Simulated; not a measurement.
# Sb4Ti, a composed functional: a self-consistent calculation at fixed positions

Program: an electronic-structure code (development build), plane waves with its own PAW datasets. The system is an isolated atom, molecule or cluster in a periodic box.

## Input

Lengths are in Å, energies in eV and positions fractional. Keys for the starting density, mixing and convergence are left out.

```yaml
crystal:
  lattice:
    - [14.206842, 0.0, 0.0]
    - [0.0, 15.910835, 0.0]
    - [0.0, 0.0, 16.618219]
  atoms:
    - { symbol: Sb, position: [0.405678323, 0.637768369, 0.474806716] }
    - { symbol: Sb, position: [0.530774539, 0.490760235, 0.346812601] }
    - { symbol: Ti, position: [0.452330075, 0.477499424, 0.487835051], spin: 1 }
    - { symbol: Sb, position: [0.463570147, 0.516237924, 0.653187399] }
    - { symbol: Sb, position: [0.594321677, 0.362231631, 0.520889258] }
kpoints:
  mp_grid: { grid: [1, 1, 1], shift: [0.0, 0.0, 0.0] }
magnetization:
  spin_polarized: true
scf:
  occupations: { method: fermi_dirac }
hamiltonian:
  pseudopotentials: { kind: paw }
  xc: { exchange: r2scan, correlation: pbe }
basis:
  ecutwfc: 500
```

## Result

- Free energy: -28491.9555 eV per cell, -5698.3911 eV per atom (its zero depends on the PAW datasets)
- Energy extrapolated to zero smearing: -28491.9425 eV per cell
- Valence electrons: 72
- k-points at the start of the run: 1
- Spin: collinear
- Total spin moment of the cell: about 0.0 μB

Electrons near each atom are the smooth valence density's integral over a sphere (radii in Å: Sb 1.40, Ti 1.40). The spheres may overlap, only waves up to 11 Å⁻¹ are summed, and the values aren't ionic charges. The spin moments are the program's own, from other spheres that don't overlap.

| Atom | Electrons | Spin moment, μB |
|---|---|---|
| Sb 1 | 12.91 | 0.01 |
| Sb 2 | 12.93 | 0.00 |
| Ti 3 | 10.71 | 0.01 |
| Sb 4 | 12.84 | -0.10 |
| Sb 5 | 12.86 | 0.08 |

Long-wave Fourier components of the smooth valence density, as its integral over the cell times exp(-iG·r), in electrons:

| h k l | d, Å | Re | Im |
|---|---|---|---|
| 0 0 1 | 16.618 | -57.5 | -1.29 |
| 0 1 0 | 15.911 | -59.8 | -0.95 |
| 1 0 0 | 14.207 | -63.7 | -3.85 |
| 0 1 1 | 11.493 | 47.2 | 2.40 |
| 0 1 -1 | 11.493 | 44.9 | 0.07 |
| 1 0 1 | 10.799 | 52.5 | 4.78 |
| 1 0 -1 | 10.799 | 47.9 | 2.28 |
| 1 1 0 | 10.597 | 65.8 | 4.61 |
| 1 -1 0 | 10.597 | 41.7 | 2.82 |
| 1 1 1 | 8.935 | -56.1 | -5.72 |
| 1 1 -1 | 8.935 | -48.7 | -3.44 |
| 1 -1 1 | 8.935 | -31.8 | -3.41 |
| 1 -1 -1 | 8.935 | -26.9 | -1.12 |
| 0 0 2 | 8.309 | 27.8 | 2.36 |

This state isn't known to be the ground state.
